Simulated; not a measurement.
# NbO3K, PBE +U: a self-consistent calculation at fixed positions

Program: an electronic-structure code (development build), plane waves with its own PAW datasets. The cell is strained, with displaced atoms. It was generated, and needn't be a real material.

## Input

Lengths are in Å, energies in eV and positions fractional. Keys for the starting density, mixing and convergence are left out.

```yaml
crystal:
  lattice:
    - [4.044467, -0.015794, -0.001546]
    - [-0.015794, 4.024552, -0.001522]
    - [-0.001572, -0.001547, 4.092337]
  atoms:
    - { symbol: Nb, position: [0.468371, 0.499602, 0.469561] }
    - { symbol: O, position: [0.505722, 0.496131, 0.032656] }
    - { symbol: K, position: [0.030865, 0.998144, 0.016379] }
    - { symbol: O, position: [0.514098, 0.001598, 0.527129] }
    - { symbol: O, position: [0.971013, 0.499734, 0.530964] }
kpoints:
  mp_grid: { grid: [5, 5, 5], shift: [0.0, 0.0, 0.5] }
magnetization:
  spin_polarized: true
scf:
  occupations: { method: fermi_dirac }
hamiltonian:
  pseudopotentials: { kind: paw }
  xc: pbe
  hubbard:
    projectors: all-electron-ortho-atomic
    sites:
      - { species: Nb, l: d, u_eff: 2.24 }
      - { species: O, l: p, u_eff: 0.0 }
    v: [{ species: [Nb, O], l: [d, p], v: 0.49, r_cut: 2.153 }]
basis:
  ecutwfc: 420
```

## Result

- Free energy: -7795.6922 eV per cell, -1559.1384 eV per atom (its zero depends on the PAW datasets)
- Energy extrapolated to zero smearing: -7795.6922 eV per cell
- Valence electrons: 40
- k-points at the start of the run: 63
- Spin: collinear, with every site's spin moment under 0.01 μB

Electrons near each atom are the smooth valence density's integral over a sphere (radii in Å: Nb 1.40, O 0.95, K 1.40). The spheres may overlap, only waves up to 11 Å⁻¹ are summed, and the values aren't ionic charges.

| Atom | Electrons |
|---|---|
| Nb 1 | 11.97 |
| O 2 | 5.78 |
| K 3 | 7.92 |
| O 4 | 5.72 |
| O 5 | 5.72 |

Long-wave Fourier components of the smooth valence density, as the integral over the cell of the density times exp(-iG·r), in electrons:

| h k l | d, Å | Re | Im |
|---|---|---|---|
| 0 0 1 | 4.092 | -7.33 | -1.49 |
| 1 0 0 | 4.044 | -7.39 | -1.30 |
| 0 1 0 | 4.024 | -7.36 | -0.14 |
| 1 0 -1 | 2.878 | 7.10 | -2.45 |
| 1 0 1 | 2.876 | 6.05 | 1.02 |
| 0 1 -1 | 2.870 | 6.69 | -1.53 |
| 0 1 1 | 2.868 | 6.66 | 1.57 |
| 1 -1 0 | 2.864 | 6.55 | -0.47 |
| 1 1 0 | 2.842 | 6.52 | -0.04 |
| 1 -1 -1 | 2.346 | 9.67 | 1.85 |
| 1 -1 1 | 2.346 | 9.94 | -4.98 |
| 1 1 -1 | 2.335 | 9.60 | 2.02 |
| 1 1 1 | 2.333 | 9.94 | -4.77 |
| 0 0 2 | 2.046 | 15.3 | -2.72 |

This state isn't known to be the ground state.
